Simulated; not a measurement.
# NaSn2As2, a composed functional: a self-consistent calculation at fixed positions

Program: an electronic-structure code (development build), plane waves with its own PAW datasets. The cell is strained, with displaced atoms. It was generated, and needn't be a real material.

## Input

Lengths are in Å, energies in eV and positions fractional. Keys for the starting density, mixing and convergence are left out.

```yaml
crystal:
  lattice:
    - [3.961771, 0.01411, 0.051423]
    - [-1.968666, 3.541675, -0.028286]
    - [-1.858798, 1.16903, 8.990814]
  atoms:
    - { symbol: Na, position: [0.968258, 0.987886, 0.99485] }
    - { symbol: Sn, position: [0.229509, 0.788178, 0.633813] }
    - { symbol: Sn, position: [0.798829, 0.234259, 0.365914] }
    - { symbol: As, position: [0.408671, 0.60879, 0.214624] }
    - { symbol: As, position: [0.582671, 0.386075, 0.766747] }
kpoints:
  mp_grid: { grid: [4, 4, 1], shift: [0, 0, 0] }
magnetization:
  spin_polarized: false
scf:
  occupations: { method: fermi_dirac, width: 0.0577 }
hamiltonian:
  pseudopotentials: { kind: paw }
  xc:
    exchange: pbe
    correlation: pbe
    exx: { coeff: 0.486, omega: 0.26 }
basis:
  ecutwfc: 420
```

## Result

The hybrid ran on the mesh above. Its free energy and density were then corrected to a 5×5×2 mesh, by adding the change that a PBE run showed between the two meshes.

- Free energy: -23269.3964 eV per cell, -4653.8793 eV per atom (its zero depends on the PAW datasets)
- Valence electrons: 67
- k-points at the start of the run: 10
- Spin: not polarised

Electrons near each atom are the smooth valence density's integral over a sphere (radii in Å: Na 1.40, Sn 1.40, As 1.40). The spheres may overlap, only waves up to 11 Å⁻¹ are summed, and the values aren't ionic charges.

| Atom | Electrons |
|---|---|
| Na 1 | 8.24 |
| Sn 2 | 12.24 |
| Sn 3 | 12.17 |
| As 4 | 14.08 |
| As 5 | 14.16 |

Long-wave Fourier components of the smooth valence density, as the integral over the cell of the density times exp(-iG·r), in electrons:

| h k l | d, Å | Re | Im |
|---|---|---|---|
| 0 0 1 | 9.015 | -4.12 | 0.49 |
| 0 0 2 | 4.508 | -18.0 | -2.25 |
| 0 1 0 | 3.519 | -6.93 | 0.03 |
| 1 0 0 | 3.450 | -8.06 | 0.54 |
| 0 1 1 | 3.431 | 2.83 | 2.61 |
| 1 -1 -1 | 3.411 | -6.30 | 1.43 |
| 1 -1 0 | 3.360 | -2.71 | 1.21 |
| 1 0 -1 | 3.342 | -0.53 | 2.28 |
| 0 1 -1 | 3.144 | 1.41 | 0.23 |
| 1 0 1 | 3.115 | 2.85 | -0.45 |
| 1 -1 -2 | 3.043 | 2.23 | 1.56 |
| 0 0 3 | 3.005 | 10.4 | -0.95 |
| 0 1 2 | 2.965 | 40.4 | 2.34 |
| 1 -1 1 | 2.939 | 40.4 | 2.12 |

This state isn't known to be the ground state.
